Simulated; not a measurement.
# Bi2Pd4O8Li2, a composed functional: a self-consistent calculation at fixed positions

Program: an electronic-structure code (development build), plane waves with its own PAW datasets. The cell matches entry 1000075 of the Crystallography Open Database, at 0.982 times its volume per atom.

## Input

Lengths are in Å, energies in eV and positions fractional. Keys for the starting density, mixing and convergence are left out.

```yaml
crystal:
  lattice:
    - [6.868209, 0.0, 0.0]
    - [0.0, 6.868209, 0.0]
    - [0.0, 0.0, 4.328793]
  atoms:
    - { symbol: Bi, position: [0.25, 0.25, 0.4956] }
    - { symbol: Bi, position: [0.75, 0.75, 0.5044] }
    - { symbol: Pd, position: [0.0, 0.0, 0.0] }
    - { symbol: Pd, position: [0.5, 0.0, 0.0] }
    - { symbol: Pd, position: [0.5, 0.5, 0.0] }
    - { symbol: Pd, position: [0.0, 0.5, 0.0] }
    - { symbol: O, position: [0.25, 0.9778, 0.235] }
    - { symbol: O, position: [0.5222, 0.25, 0.235] }
    - { symbol: O, position: [0.25, 0.5222, 0.235] }
    - { symbol: O, position: [0.9778, 0.25, 0.235] }
    - { symbol: O, position: [0.75, 0.0222, 0.765] }
    - { symbol: O, position: [0.0222, 0.75, 0.765] }
    - { symbol: O, position: [0.75, 0.4778, 0.765] }
    - { symbol: O, position: [0.4778, 0.75, 0.765] }
    - { symbol: Li, position: [0.75, 0.25, 0.5] }
    - { symbol: Li, position: [0.25, 0.75, 0.5] }
kpoints:
  mp_grid: { grid: [3, 3, 4], shift: [0.5, 0.5, 0.5] }
magnetization:
  spin_polarized: false
scf:
  occupations: { method: gaussian, width: 0.0467 }
  lower_state_search: "off"
hamiltonian:
  pseudopotentials: { kind: paw }
  xc: { exchange: r2scan, correlation: pbe }
basis:
  ecutwfc: 500
```

## Result

- Free energy: -57716.9455 eV per cell, -3607.3091 eV per atom (its zero depends on the PAW datasets)
- Energy extrapolated to zero smearing: -57716.9455 eV per cell
- Valence electrons: 156
- k-points at the start of the run: 6
- Spin: not polarised

Electrons near each atom are the smooth valence density's integral over a sphere (radii in Å: Bi 1.40, Pd 1.40, O 0.95, Li 1.40). The spheres may overlap, only waves up to 11 Å⁻¹ are summed, and the values aren't ionic charges.

| Atom | Electrons |
|---|---|
| Bi 1 | 12.87 |
| Bi 2 | 12.87 |
| Pd 3 | 17.68 |
| Pd 4 | 17.68 |
| Pd 5 | 17.68 |
| Pd 6 | 17.68 |
| O 7 | 5.76 |
| O 8 | 5.76 |
| O 9 | 5.76 |
| O 10 | 5.76 |
| O 11 | 5.76 |
| O 12 | 5.76 |
| O 13 | 5.76 |
| O 14 | 5.76 |
| Li 15 | 3.79 |
| Li 16 | 3.79 |

Long-wave Fourier components of the smooth valence density, as its integral over the cell times exp(-iG·r), in electrons:

| h k l | d, Å | Re | Im |
|---|---|---|---|
| 1 1 0 | 4.857 | -11.6 | 0.00 |
| 1 -1 0 | 4.857 | 11.6 | 0.00 |
| 0 0 1 | 4.329 | 35.6 | 0.00 |
| 0 1 1 | 3.662 | -17.2 | 0.00 |
| 0 1 -1 | 3.662 | 17.2 | 0.00 |
| 1 0 1 | 3.662 | -17.2 | 0.00 |
| 1 0 -1 | 3.662 | 17.2 | 0.00 |
| 0 2 0 | 3.434 | 28.1 | 0.00 |
| 2 0 0 | 3.434 | 28.1 | 0.00 |
| 1 1 1 | 3.232 | 13.3 | 0.00 |
| 1 1 -1 | 3.232 | 13.3 | 0.00 |
| 1 -1 1 | 3.232 | -13.3 | 0.00 |
| 1 -1 -1 | 3.232 | -13.3 | 0.00 |
| 0 2 1 | 2.690 | 59.7 | 0.00 |

This state isn't known to be the ground state.
